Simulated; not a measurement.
# Li2ZrSeO6, r2SCAN: a self-consistent calculation at fixed positions

Program: an electronic-structure code (development build), plane waves with its own PAW datasets. The cell is a known structure type with other elements put in, then strained and with its atoms displaced. It was generated, and needn't be a real material.

## Input

Lengths are in Å, energies in eV and positions fractional. Keys for the starting density, mixing and convergence are left out.

```yaml
crystal:
  lattice:
    - [2.576912, 4.429623, 0.05311]
    - [-2.61827, 4.453501, 0.012779]
    - [-2.568491, 1.526407, 4.473818]
  atoms:
    - { symbol: Li, position: [0.255646, 0.496282, 0.831261] }
    - { symbol: Li, position: [0.80922, 0.4144, 0.284496] }
    - { symbol: Zr, position: [0.015755, 0.983871, 0.018658] }
    - { symbol: Se, position: [0.51828, 0.005188, 0.459655] }
    - { symbol: O, position: [0.139587, 0.168575, 0.214377] }
    - { symbol: O, position: [0.674859, 0.944152, 0.175706] }
    - { symbol: O, position: [0.362124, 0.515275, 0.230958] }
    - { symbol: O, position: [0.226931, 0.182466, 0.756401] }
    - { symbol: O, position: [0.592066, 0.489286, 0.718757] }
    - { symbol: O, position: [0.961313, 0.829596, 0.744321] }
kpoints:
  mp_grid: { grid: [4, 5, 4], shift: [0.0, 0.0, 0.5] }
magnetization:
  spin_polarized: false
scf:
  occupations: { method: fermi_dirac, width: 0.0398 }
  lower_state_search: "off"
hamiltonian:
  pseudopotentials: { kind: paw }
  xc: r2scan
basis:
  ecutwfc: 500
```

## Result

- Free energy: -13493.7597 eV per cell, -1349.3760 eV per atom (its zero depends on the PAW datasets)
- Energy extrapolated to zero smearing: -13493.7572 eV per cell
- Valence electrons: 70
- k-points at the start of the run: 40
- Spin: not polarised

Electrons near each atom are the smooth valence density's integral over a sphere (radii in Å: Li 1.40, Zr 1.40, Se 1.40, O 0.95). The spheres may overlap, only waves up to 11 Å⁻¹ are summed, and the values aren't ionic charges.

| Atom | Electrons |
|---|---|
| Li 1 | 5.75 |
| Li 2 | 3.58 |
| Zr 3 | 11.02 |
| Se 4 | 15.44 |
| O 5 | 5.81 |
| O 6 | 5.79 |
| O 7 | 5.79 |
| O 8 | 5.62 |
| O 9 | 5.60 |
| O 10 | 5.70 |

Long-wave Fourier components of the smooth valence density, as its integral over the cell times exp(-iG·r), in electrons:

| h k l | d, Å | Re | Im |
|---|---|---|---|
| 0 0 1 | 4.482 | -0.38 | -3.54 |
| 1 0 0 | 4.265 | -4.69 | -4.07 |
| 0 1 1 | 4.262 | -4.63 | -5.35 |
| 1 1 0 | 4.198 | -4.47 | 3.88 |
| 0 1 0 | 3.752 | 16.7 | -3.41 |
| 1 1 1 | 3.732 | 14.4 | 5.48 |
| 1 0 -1 | 3.684 | 16.7 | -8.44 |
| 1 0 1 | 2.714 | 15.7 | 1.22 |
| 0 1 2 | 2.686 | 16.6 | 3.36 |
| 1 1 -1 | 2.661 | 13.2 | -3.06 |
| 1 -1 -1 | 2.597 | 3.13 | -5.04 |
| 1 2 1 | 2.583 | 6.92 | 1.00 |
| 2 1 0 | 2.562 | 8.37 | -1.95 |
| 1 1 2 | 2.316 | -4.82 | -3.52 |

This state isn't known to be the ground state.
